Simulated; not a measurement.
# Yb4Ge4Ir2, a composed functional: a self-consistent calculation at fixed positions

Program: an electronic-structure code (development build), plane waves with its own PAW datasets. The cell is strained, with displaced atoms. It was generated, and needn't be a real material.

## Input

Lengths are in Å, energies in eV and positions fractional. Keys for the starting density, mixing and convergence are left out.

```yaml
crystal:
  lattice:
    - [0.025994, 4.220503, -0.016783]
    - [5.273199, -2.078678, 0.114939]
    - [-0.797609, 2.142375, -9.120344]
  atoms:
    - { symbol: Yb, position: [0.215891, 0.266265, 0.888093] }
    - { symbol: Yb, position: [0.804821, 0.727837, 0.104599] }
    - { symbol: Ge, position: [0.310994, 0.257972, 0.574561] }
    - { symbol: Ge, position: [0.687366, 0.736008, 0.446604] }
    - { symbol: Ge, position: [0.458251, 0.825322, 0.892478] }
    - { symbol: Ge, position: [0.58081, 0.173206, 0.115356] }
    - { symbol: Ir, position: [0.220792, 0.857265, 0.332243] }
    - { symbol: Ir, position: [0.699587, 0.106107, 0.661042] }
    - { symbol: Yb, position: [0.994221, 0.677135, 0.674671] }
    - { symbol: Yb, position: [0.993344, 0.364797, 0.346982] }
kpoints:
  mp_grid: { grid: [5, 4, 2], shift: [0.0, 0.5, 0.5] }
magnetization:
  spin_polarized: false
scf:
  occupations: { method: fermi_dirac }
  lower_state_search: "off"
hamiltonian:
  pseudopotentials: { kind: paw }
  xc: { exchange: { rpw86: 0.23, slater: 0.77 }, correlation: lyp }
basis:
  ecutwfc: 420
```

## Result

- Free energy: -94409.9414 eV per cell, -9440.9941 eV per atom (its zero depends on the PAW datasets)
- Energy extrapolated to zero smearing: -94409.6807 eV per cell
- Valence electrons: 186
- k-points at the start of the run: 20
- Spin: not polarised

Electrons near each atom are the smooth valence density's integral over a sphere (radii in Å: Yb 1.40, Ge 1.40, Ir 1.40). The spheres may overlap, only waves up to 11 Å⁻¹ are summed, and the values aren't ionic charges.

| Atom | Electrons |
|---|---|
| Yb 1 | 22.12 |
| Yb 2 | 22.11 |
| Ge 3 | 13.27 |
| Ge 4 | 13.50 |
| Ge 5 | 13.12 |
| Ge 6 | 13.05 |
| Ir 7 | 16.16 |
| Ir 8 | 16.12 |
| Yb 9 | 22.15 |
| Yb 10 | 22.22 |

Long-wave Fourier components of the smooth valence density, as its integral over the cell times exp(-iG·r), in electrons:

| h k l | d, Å | Re | Im |
|---|---|---|---|
| 0 0 1 | 9.094 | -8.44 | 3.19 |
| 0 1 0 | 5.256 | 1.70 | 5.29 |
| 0 1 -1 | 4.781 | -0.86 | -4.97 |
| 0 0 2 | 4.547 | -2.93 | 0.03 |
| 0 1 1 | 4.350 | 16.1 | 4.67 |
| 1 0 0 | 3.871 | 17.5 | 2.85 |
| 1 -1 1 | 3.850 | 12.0 | 6.73 |
| 1 0 1 | 3.819 | -2.58 | -5.61 |
| 1 -1 0 | 3.775 | -0.19 | -7.00 |
| 0 1 -2 | 3.640 | -12.1 | 4.69 |
| 1 -1 2 | 3.353 | -9.46 | 4.86 |
| 1 0 -1 | 3.351 | -32.2 | 5.74 |
| 0 1 2 | 3.267 | 13.4 | -7.75 |
| 1 0 2 | 3.251 | 22.4 | 8.25 |

This state isn't known to be the ground state.
